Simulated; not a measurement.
# Se2O8Ti2, r2SCAN: a self-consistent calculation at fixed positions

Program: an electronic-structure code (development build), plane waves with its own PAW datasets. The cell is a known structure type with other elements put in, at an estimated volume. It was generated, and needn't be a real material.

## Input

Lengths are in Å, energies in eV and positions fractional. Keys for the starting density, mixing and convergence are left out.

```yaml
crystal:
  lattice:
    - [9.16701666, 0.0, 0.0]
    - [0.0, 7.0840846, 0.0]
    - [-0.55983287, 0.0, 4.99100128]
  atoms:
    - { symbol: Se, position: [0.32, 0.25, 0.98] }
    - { symbol: Se, position: [0.68, 0.75, 0.02] }
    - { symbol: O, position: [0.38, 0.25, 0.71] }
    - { symbol: O, position: [0.62, 0.75, 0.29] }
    - { symbol: Ti, position: [0.0, 0.0, 0.0] }
    - { symbol: Ti, position: [0.0, 0.5, 0.0] }
    - { symbol: O, position: [0.15, 0.25, 0.92] }
    - { symbol: O, position: [0.85, 0.75, 0.08] }
    - { symbol: O, position: [0.38, 0.07, 0.12] }
    - { symbol: O, position: [0.62, 0.57, 0.88] }
    - { symbol: O, position: [0.62, 0.93, 0.88] }
    - { symbol: O, position: [0.38, 0.43, 0.12] }
kpoints:
  mp_grid: { grid: [2, 3, 4], shift: [0.5, 0.0, 0.0] }
magnetization:
  spin_polarized: false
scf:
  occupations: { method: fermi_dirac }
  lower_state_search: "off"
hamiltonian:
  pseudopotentials: { kind: paw }
  xc: r2scan
basis:
  ecutwfc: 500
```

## Result

- Free energy: -20488.8269 eV per cell, -1707.4022 eV per atom (its zero depends on the PAW datasets)
- Energy extrapolated to zero smearing: -20488.6167 eV per cell
- Valence electrons: 104
- k-points at the start of the run: 8
- Spin: not polarised

Electrons near each atom are the smooth valence density's integral over a sphere (radii in Å: Se 1.40, O 0.95, Ti 1.40). The spheres may overlap, only waves up to 11 Å⁻¹ are summed, and the values aren't ionic charges.

| Atom | Electrons |
|---|---|
| Se 1 | 20.43 |
| Se 2 | 20.43 |
| O 3 | 5.92 |
| O 4 | 5.92 |
| Ti 5 | 10.29 |
| Ti 6 | 10.29 |
| O 7 | 5.99 |
| O 8 | 5.99 |
| O 9 | 5.90 |
| O 10 | 5.90 |
| O 11 | 5.90 |
| O 12 | 5.90 |

Long-wave Fourier components of the smooth valence density, as its integral over the cell times exp(-iG·r), in electrons:

| h k l | d, Å | Re | Im |
|---|---|---|---|
| 1 0 0 | 9.110 | -10.3 | 0.00 |
| 1 1 0 | 5.592 | -48.0 | 0.00 |
| 1 -1 0 | 5.592 | 48.0 | 0.00 |
| 0 0 1 | 4.991 | 67.7 | 0.00 |
| 1 0 -1 | 4.598 | -0.48 | 0.00 |
| 2 0 0 | 4.555 | 0.81 | 0.00 |
| 1 0 1 | 4.185 | 7.39 | 0.00 |
| 0 1 1 | 4.080 | 12.1 | 0.00 |
| 0 1 -1 | 4.080 | -12.1 | 0.00 |
| 1 1 -1 | 3.857 | -29.8 | 0.00 |
| 1 -1 -1 | 3.857 | 29.8 | 0.00 |
| 2 1 0 | 3.831 | 27.3 | 0.00 |
| 2 -1 0 | 3.831 | -27.3 | 0.00 |
| 1 1 1 | 3.603 | -31.5 | 0.00 |

This state isn't known to be the ground state.
